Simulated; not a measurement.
# YKS2, a composed functional: a self-consistent calculation at fixed positions

Program: an electronic-structure code (development build), plane waves with its own PAW datasets. The cell matches entry 2105803 of the Crystallography Open Database, at 0.998 times its volume per atom.

## Input

Lengths are in Å, energies in eV and positions fractional. Keys for the starting density, mixing and convergence are left out.

```yaml
crystal:
  lattice:
    - [4.019386, 0.0, 0.0]
    - [-2.009693, 3.480893, 0.0]
    - [0.0, -2.320592, 7.290654]
  atoms:
    - { symbol: "Y", position: [0.5, 0.0, 0.5] }
    - { symbol: K, position: [0.0, 0.0, 0.0] }
    - { symbol: S, position: [0.23444, 0.46888, 0.70332] }
    - { symbol: S, position: [0.76556, 0.53112, 0.29668] }
kpoints:
  mp_grid: { grid: [3, 3, 2], shift: [0, 0, 0] }
magnetization:
  spin_polarized: false
scf:
  occupations: { method: fermi_dirac }
hamiltonian:
  pseudopotentials: { kind: paw }
  xc: { exchange: pbe, correlation: pbe, exx: { coeff: 0.349 } }
basis:
  ecutwfc: 420
```

## Result

The hybrid ran on the mesh above. Its free energy and density were then corrected to a 5×5×3 mesh, by adding the change that a PBE run showed between the two meshes.

- Free energy: -7205.7267 eV per cell, -1801.4317 eV per atom (its zero depends on the PAW datasets)
- Valence electrons: 32
- k-points at the start of the run: 8
- Spin: not polarised

Electrons near each atom are the smooth valence density's integral over a sphere (radii in Å: Y 1.40, K 1.40, S 1.32). The spheres may overlap, only waves up to 11 Å⁻¹ are summed, and the values aren't ionic charges.

| Atom | Electrons |
|---|---|
| Y 1 | 8.75 |
| K 2 | 7.86 |
| S 3 | 5.44 |
| S 4 | 5.44 |

Long-wave Fourier components of the smooth valence density, as its integral over the cell times exp(-iG·r), in electrons:

| h k l | d, Å | Re | Im |
|---|---|---|---|
| 0 0 1 | 7.291 | -4.53 | 0.00 |
| 0 0 2 | 3.645 | 6.18 | 0.00 |
| 0 1 -1 | 3.438 | 0.39 | 0.00 |
| 1 0 0 | 3.438 | 0.39 | 0.00 |
| 1 -1 0 | 3.438 | 0.39 | 0.00 |
| 1 0 -1 | 3.317 | 5.02 | 0.00 |
| 1 -1 1 | 3.317 | 5.02 | 0.00 |
| 0 1 0 | 3.317 | 5.02 | 0.00 |
| 0 1 -2 | 2.936 | 14.9 | 0.00 |
| 1 0 1 | 2.936 | 14.9 | 0.00 |
| 1 -1 -1 | 2.936 | 14.9 | 0.00 |
| 0 1 1 | 2.724 | 2.07 | 0.00 |
| 1 0 -2 | 2.724 | 2.08 | 0.00 |
| 1 -1 2 | 2.724 | 2.08 | 0.00 |

This state isn't known to be the ground state.
